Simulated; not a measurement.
# Br2Ca2H2, r2SCAN: a self-consistent calculation at fixed positions

Program: an electronic-structure code (development build), plane waves with its own PAW datasets. The cell is a crystal's, with a point defect. It was generated, and needn't be a real material. It carries a charge of -2 e.

## Input

Lengths are in Å, energies in eV and positions fractional. Keys for the starting density, mixing and convergence are left out.

```yaml
crystal:
  lattice:
    - [3.83698, -0.054538, 0.016358]
    - [-0.054538, 3.80502, 1.4e-05]
    - [0.033544, 2.8e-05, 8.007162]
  atoms:
    - { symbol: Br, position: [0.967024, 0.449779, 0.129391] }
    - { symbol: Ca, position: [0.477213, 0.008675, 0.867779] }
    - { symbol: H, position: [0.982325, 0.972228, 0.984641] }
    - { symbol: H, position: [0.516037, 0.51945, 0.046666] }
    - { symbol: Br, position: [0.057721, 0.578034, 0.665572] }
    - { symbol: Ca, position: [0.521692, 0.982082, 0.32341] }
kpoints:
  mp_grid: { grid: [5, 5, 3], shift: [0.5, 0.5, 0.5] }
magnetization:
  spin_polarized: false
scf:
  occupations: { method: fermi_dirac }
  lower_state_search: "off"
hamiltonian:
  pseudopotentials: { kind: paw }
  xc: r2scan
total_charge: -2
basis:
  ecutwfc: 500
```

## Result

- Free energy: -9247.0959 eV per cell, -1541.1826 eV per atom (its zero depends on the PAW datasets)
- Energy extrapolated to zero smearing: -9247.0467 eV per cell
- Valence electrons: 38
- k-points at the start of the run: 38
- Spin: not polarised

Electrons near each atom are the smooth valence density's integral over a sphere (radii in Å: Br 1.40, Ca 1.40, H 0.66). The spheres may overlap, only waves up to 11 Å⁻¹ are summed, and the values aren't ionic charges.

| Atom | Electrons |
|---|---|
| Br 1 | 6.40 |
| Ca 2 | 8.71 |
| H 3 | 0.73 |
| H 4 | 0.70 |
| Br 5 | 6.27 |
| Ca 6 | 8.61 |

Long-wave Fourier components of the smooth valence density, as the integral over the cell of the density times exp(-iG·r), in electrons:

| h k l | d, Å | Re | Im |
|---|---|---|---|
| 0 0 1 | 8.007 | 5.11 | -0.76 |
| 0 0 2 | 4.003 | -5.40 | 4.21 |
| 1 0 0 | 3.836 | -5.39 | -0.49 |
| 0 1 0 | 3.804 | 5.86 | 1.27 |
| 1 0 1 | 3.471 | 2.48 | 1.91 |
| 1 0 -1 | 3.448 | -3.75 | -1.32 |
| 0 1 1 | 3.436 | -0.66 | -2.57 |
| 0 1 -1 | 3.436 | 2.27 | -0.97 |
| 1 0 2 | 2.781 | 2.33 | -13.0 |
| 1 0 -2 | 2.758 | 2.45 | 13.3 |
| 0 1 2 | 2.758 | -2.17 | 13.4 |
| 0 1 -2 | 2.757 | -2.33 | -14.7 |
| 1 -1 0 | 2.740 | -13.3 | 0.23 |
| 0 0 3 | 2.669 | 2.62 | 2.61 |

This state isn't known to be the ground state.
